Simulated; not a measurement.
# InNHo3, r2SCAN0: a self-consistent calculation at fixed positions

Program: an electronic-structure code (development build), plane waves with its own PAW datasets. The cell matches entry 1533899 of the Crystallography Open Database, at 1.040 times its volume per atom.

## Input

Lengths are in Å, energies in eV and positions fractional. Keys for the starting density, mixing and convergence are left out.

```yaml
crystal:
  lattice:
    - [4.824383, 0.0, 0.0]
    - [0.0, 4.824383, 0.0]
    - [0.0, 0.0, 4.824383]
  atoms:
    - { symbol: In, position: [0.0, 0.0, 0.0] }
    - { symbol: "N", position: [0.5, 0.5, 0.5] }
    - { symbol: Ho, position: [0.5, 0.5, 0.0] }
    - { symbol: Ho, position: [0.0, 0.5, 0.5] }
    - { symbol: Ho, position: [0.5, 0.0, 0.5] }
kpoints:
  mp_grid: { grid: [2, 2, 2], shift: [0, 0, 0] }
magnetization:
  spin_polarized: false
scf:
  occupations: { method: fermi_dirac, width: 0.0108 }
hamiltonian:
  pseudopotentials: { kind: paw }
  xc: r2scan0
basis:
  ecutwfc: 500
```

## Result

The hybrid ran on the mesh above. Its free energy and density were then corrected to a 4×4×4 mesh, by adding the change that an r2SCAN run showed between the two meshes.

- Free energy: -39969.0615 eV per cell, -7993.8123 eV per atom (its zero depends on the PAW datasets)
- Valence electrons: 81
- Spin: not polarised

Electrons near each atom are the smooth valence density's integral over a sphere (radii in Å: In 1.40, N 1.02, Ho 1.40). The spheres may overlap, only waves up to 11 Å⁻¹ are summed, and the values aren't ionic charges.

| Atom | Electrons |
|---|---|
| In 1 | 11.55 |
| N 2 | 4.89 |
| Ho 3 | 18.82 |
| Ho 4 | 18.82 |
| Ho 5 | 18.81 |

Long-wave Fourier components of the smooth valence density, as its integral over the cell times exp(-iG·r), in electrons:

| h k l | d, Å | Re | Im |
|---|---|---|---|
| 0 0 1 | 4.824 | -11.2 | 0.00 |
| 0 1 0 | 4.824 | -11.2 | 0.00 |
| 1 0 0 | 4.824 | -11.2 | 0.00 |
| 0 1 1 | 3.411 | -2.17 | 0.00 |
| 0 1 -1 | 3.411 | -2.19 | 0.00 |
| 1 0 1 | 3.411 | -2.21 | 0.00 |
| 1 0 -1 | 3.411 | -2.22 | 0.00 |
| 1 1 0 | 3.411 | -2.19 | 0.00 |
| 1 -1 0 | 3.411 | -2.17 | 0.00 |
| 1 1 1 | 2.785 | 41.9 | 0.00 |
| 1 1 -1 | 2.785 | 41.8 | 0.00 |
| 1 -1 1 | 2.785 | 41.9 | 0.00 |
| 1 -1 -1 | 2.785 | 41.8 | 0.00 |
| 0 0 2 | 2.412 | 42.7 | 0.00 |

A later search on this cell and these settings reached a lower state, so the state above isn't the ground state.
